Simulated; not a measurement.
# Lu2Br2O5IrF, r2SCAN +U: a self-consistent calculation at fixed positions

Program: an electronic-structure code (development build), plane waves with its own PAW datasets. The cell is a stack of two films. It was generated, and needn't be a real material.

## Input

Lengths are in Å, energies in eV and positions fractional. Keys for the starting density, mixing and convergence are left out.

```yaml
crystal:
  lattice:
    - [3.72858, -0.001347, -0.004079]
    - [0.001347, -3.72137, 0.001343]
    - [-0.014279, -0.004701, 13.117055]
  atoms:
    - { symbol: Lu, position: [0.631224, 0.624404, 0.245849] }
    - { symbol: Lu, position: [0.173519, 0.112642, 0.423926] }
    - { symbol: Br, position: [0.154364, 0.112668, 0.123006] }
    - { symbol: Br, position: [0.637593, 0.64153, 0.559912] }
    - { symbol: O, position: [0.151158, 0.621691, 0.339436] }
    - { symbol: O, position: [0.641071, 0.129251, 0.331743] }
    - { symbol: O, position: [0.265506, 0.867073, 0.753168] }
    - { symbol: O, position: [0.27755, 0.366574, 0.887842] }
    - { symbol: O, position: [0.772317, 0.880025, 0.885172] }
    - { symbol: Ir, position: [0.277206, 0.877623, 0.887702] }
    - { symbol: F, position: [0.785857, 0.391854, 0.75012] }
kpoints:
  mp_grid: { grid: [5, 5, 2], shift: [0.5, 0.0, 0.0] }
magnetization:
  spin_polarized: true
scf:
  occupations: { method: gaussian, width: 0.0719 }
hamiltonian:
  pseudopotentials: { kind: paw }
  xc: r2scan
  hubbard:
    projectors: all-electron-ortho-atomic
    sites: [{ species: Ir, l: d, u_eff: 3.51 }]
basis:
  ecutwfc: 500
```

## Result

- Free energy: -50673.8301 eV per cell, -4606.7118 eV per atom (its zero depends on the PAW datasets)
- Energy extrapolated to zero smearing: -50673.8268 eV per cell
- Valence electrons: 118
- k-points at the start of the run: 26
- Spin: collinear
- Total spin moment of the cell: about 1.8 μB

Electrons near each atom are the smooth valence density's integral over a sphere (radii in Å: Lu 1.40, Br 1.40, O 0.95, Ir 1.40, F 0.96). The spheres may overlap, only waves up to 11 Å⁻¹ are summed, and the values aren't ionic charges. The spin moments are the program's own, from other spheres that don't overlap.

| Atom | Electrons | Spin moment, μB |
|---|---|---|
| Lu 1 | 23.03 | 0.00 |
| Lu 2 | 23.01 | 0.00 |
| Br 3 | 6.16 | 0.00 |
| Br 4 | 6.07 | 0.04 |
| O 5 | 5.83 | 0.00 |
| O 6 | 5.84 | 0.00 |
| O 7 | 5.45 | 0.89 |
| O 8 | 5.78 | -0.17 |
| O 9 | 5.77 | 0.13 |
| Ir 10 | 17.23 | 0.17 |
| F 11 | 6.51 | 0.44 |

Eigenvalues of the Hubbard occupation matrices (spin up; spin down):

- Ir 10 5d: 0.44 0.47 0.80 0.86 0.93; 0.43 0.51 0.75 0.77 0.79

Long-wave Fourier components of the smooth valence density, as its integral over the cell times exp(-iG·r), in electrons:

| h k l | d, Å | Re | Im |
|---|---|---|---|
| 0 0 1 | 13.117 | -7.00 | -16.6 |
| 0 0 2 | 6.559 | -19.0 | 43.6 |
| 0 0 3 | 4.372 | -11.1 | 8.65 |
| 1 0 0 | 3.729 | -5.97 | -13.5 |
| 0 1 0 | 3.721 | 8.38 | 8.80 |
| 1 0 -1 | 3.589 | -14.5 | -4.20 |
| 1 0 1 | 3.584 | 2.99 | 8.24 |
| 0 1 1 | 3.581 | -2.20 | 20.1 |
| 0 1 -1 | 3.579 | -2.08 | 4.36 |
| 0 0 4 | 3.279 | -4.94 | 13.0 |
| 1 0 -2 | 3.244 | -8.52 | -28.5 |
| 1 0 2 | 3.238 | 37.7 | -18.5 |
| 0 1 2 | 3.238 | 24.1 | 2.22 |
| 0 1 -2 | 3.236 | 18.6 | -33.9 |

This state isn't known to be the ground state.
